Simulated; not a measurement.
# Mo2O4, r2SCAN: a self-consistent calculation at fixed positions

Program: an electronic-structure code (development build), plane waves with its own PAW datasets. The cell is a known structure type with other elements put in, at an estimated volume. It was generated, and needn't be a real material.

## Input

Lengths are in Å, energies in eV and positions fractional. Keys for the starting density, mixing and convergence are left out.

```yaml
crystal:
  lattice:
    - [3.97701, 0.0, 0.0]
    - [0.0, 4.843824, 0.0]
    - [0.0, 0.0, 2.962845]
  atoms:
    - { symbol: Mo, position: [0.0, 0.0, 0.0] }
    - { symbol: Mo, position: [0.5, 0.5, 0.5] }
    - { symbol: O, position: [0.2017, 0.3691, 0.0] }
    - { symbol: O, position: [0.7983, 0.6309, 0.0] }
    - { symbol: O, position: [0.7017, 0.1309, 0.5] }
    - { symbol: O, position: [0.2983, 0.8691, 0.5] }
kpoints:
  mp_grid: { grid: [5, 4, 6], shift: [0.5, 0.5, 0.5] }
magnetization:
  spin_polarized: false
scf:
  occupations: { method: fermi_dirac, width: 0.1252 }
  lower_state_search: "off"
hamiltonian:
  pseudopotentials: { kind: paw }
  xc: r2scan
basis:
  ecutwfc: 500
```

## Result

- Free energy: -12208.4156 eV per cell, -2034.7359 eV per atom (its zero depends on the PAW datasets)
- Energy extrapolated to zero smearing: -12208.3092 eV per cell
- Valence electrons: 52
- k-points at the start of the run: 18
- Spin: not polarised

Electrons near each atom are the smooth valence density's integral over a sphere (radii in Å: Mo 1.40, O 0.95). The spheres may overlap, only waves up to 11 Å⁻¹ are summed, and the values aren't ionic charges.

| Atom | Electrons |
|---|---|
| Mo 1 | 13.44 |
| Mo 2 | 13.44 |
| O 3 | 5.87 |
| O 4 | 5.87 |
| O 5 | 5.87 |
| O 6 | 5.87 |

Long-wave Fourier components of the smooth valence density, as the integral over the cell of the density times exp(-iG·r), in electrons:

| h k l | d, Å | Re | Im |
|---|---|---|---|
| 1 1 0 | 3.074 | 11.9 | 0.00 |
| 1 -1 0 | 3.074 | 11.9 | 0.00 |
| 0 1 1 | 2.527 | 1.91 | 0.00 |
| 0 1 -1 | 2.527 | 1.91 | 0.00 |
| 0 2 0 | 2.422 | 10.7 | 0.00 |
| 1 0 1 | 2.376 | 16.0 | 0.00 |
| 1 0 -1 | 2.376 | 16.0 | 0.00 |
| 1 1 1 | 2.133 | -9.27 | 0.00 |
| 1 1 -1 | 2.133 | -9.27 | 0.00 |
| 1 -1 1 | 2.133 | 9.27 | 0.00 |
| 1 -1 -1 | 2.133 | 9.27 | 0.00 |
| 1 2 0 | 2.068 | 12.2 | 0.00 |
| 1 -2 0 | 2.068 | -12.2 | 0.00 |
| 2 0 0 | 1.988 | -1.32 | 0.00 |

This state isn't known to be the ground state.
